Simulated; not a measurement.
# WCu2S4, PBE: a self-consistent calculation at fixed positions

Program: an electronic-structure code (development build), plane waves with its own PAW datasets. The cell is strained, with displaced atoms. It was generated, and needn't be a real material.

## Input

Lengths are in Å, energies in eV and positions fractional. Keys for the starting density, mixing and convergence are left out.

```yaml
crystal:
  lattice:
    - [-0.112056, 5.592694, 0.005565]
    - [5.424441, -0.112056, 0.039067]
    - [2.620067, 2.735173, -4.967136]
  atoms:
    - { symbol: W, position: [0.018086, 0.013487, 0.988791], spin: 1, spin_axis: [-0.02003, 0.9998, 0.00099] }
    - { symbol: Cu, position: [0.999454, 0.501654, 0.001085], spin: 1, spin_axis: [-0.02003, 0.9998, 0.00099] }
    - { symbol: Cu, position: [0.50503, 0.006694, 0.999042], spin: 1, spin_axis: [-0.02003, 0.9998, 0.00099] }
    - { symbol: S, position: [0.356069, 0.354245, 0.767028] }
    - { symbol: S, position: [0.622336, 0.110711, 0.246686] }
    - { symbol: S, position: [0.880649, 0.885804, 0.762621] }
    - { symbol: S, position: [0.116979, 0.633833, 0.244877] }
kpoints:
  mp_grid: { grid: [4, 4, 4], shift: [0.0, 0.0, 0.0] }
magnetization:
  noncollinear: true
  spin_orbit: false
scf:
  occupations: { method: fermi_dirac }
hamiltonian:
  pseudopotentials: { kind: paw }
  xc: pbe
basis:
  ecutwfc: 420
```

## Result

The moments were held by a constraint that the input above leaves out: spin_locking {"lock_directions": true}.

- Free energy: -27245.9254 eV per cell, -3892.2751 eV per atom (its zero depends on the PAW datasets)
- Energy extrapolated to zero smearing: -27245.9249 eV per cell
- Valence electrons: 76
- k-points at the start of the run: 36
- Spin: spinor wavefunctions, with every site's spin moment under 0.01 μB

Electrons near each atom are the smooth valence density's integral over a sphere (radii in Å: W 1.40, Cu 1.40, S 1.32). The spheres may overlap, only waves up to 11 Å⁻¹ are summed, and the values aren't ionic charges.

| Atom | Electrons |
|---|---|
| W 1 | 12.98 |
| Cu 2 | 18.88 |
| Cu 3 | 18.95 |
| S 4 | 5.69 |
| S 5 | 5.45 |
| S 6 | 5.55 |
| S 7 | 5.44 |

Long-wave Fourier components of the smooth valence density, as its integral over the cell times exp(-iG·r), in electrons:

| h k l | d, Å | Re | Im |
|---|---|---|---|
| 0 0 1 | 4.989 | 45.8 | 0.65 |
| 1 0 0 | 4.881 | 11.2 | -0.94 |
| 1 0 1 | 4.871 | 11.2 | 0.18 |
| 0 1 0 | 4.792 | 11.5 | -1.55 |
| 0 1 1 | 4.734 | 11.4 | -0.36 |
| 1 -1 0 | 3.973 | -22.8 | -0.71 |
| 1 1 1 | 3.814 | -22.6 | 0.82 |
| 1 -1 1 | 3.121 | -21.8 | 11.1 |
| 1 -1 -1 | 3.095 | -21.5 | -12.1 |
| 1 1 0 | 3.048 | -22.6 | 10.3 |
| 1 1 2 | 3.013 | -21.8 | -9.57 |
| 1 0 -1 | 2.861 | 6.40 | -0.99 |
| 1 0 2 | 2.855 | 6.60 | 0.46 |
| 0 1 -1 | 2.853 | 6.10 | -1.93 |
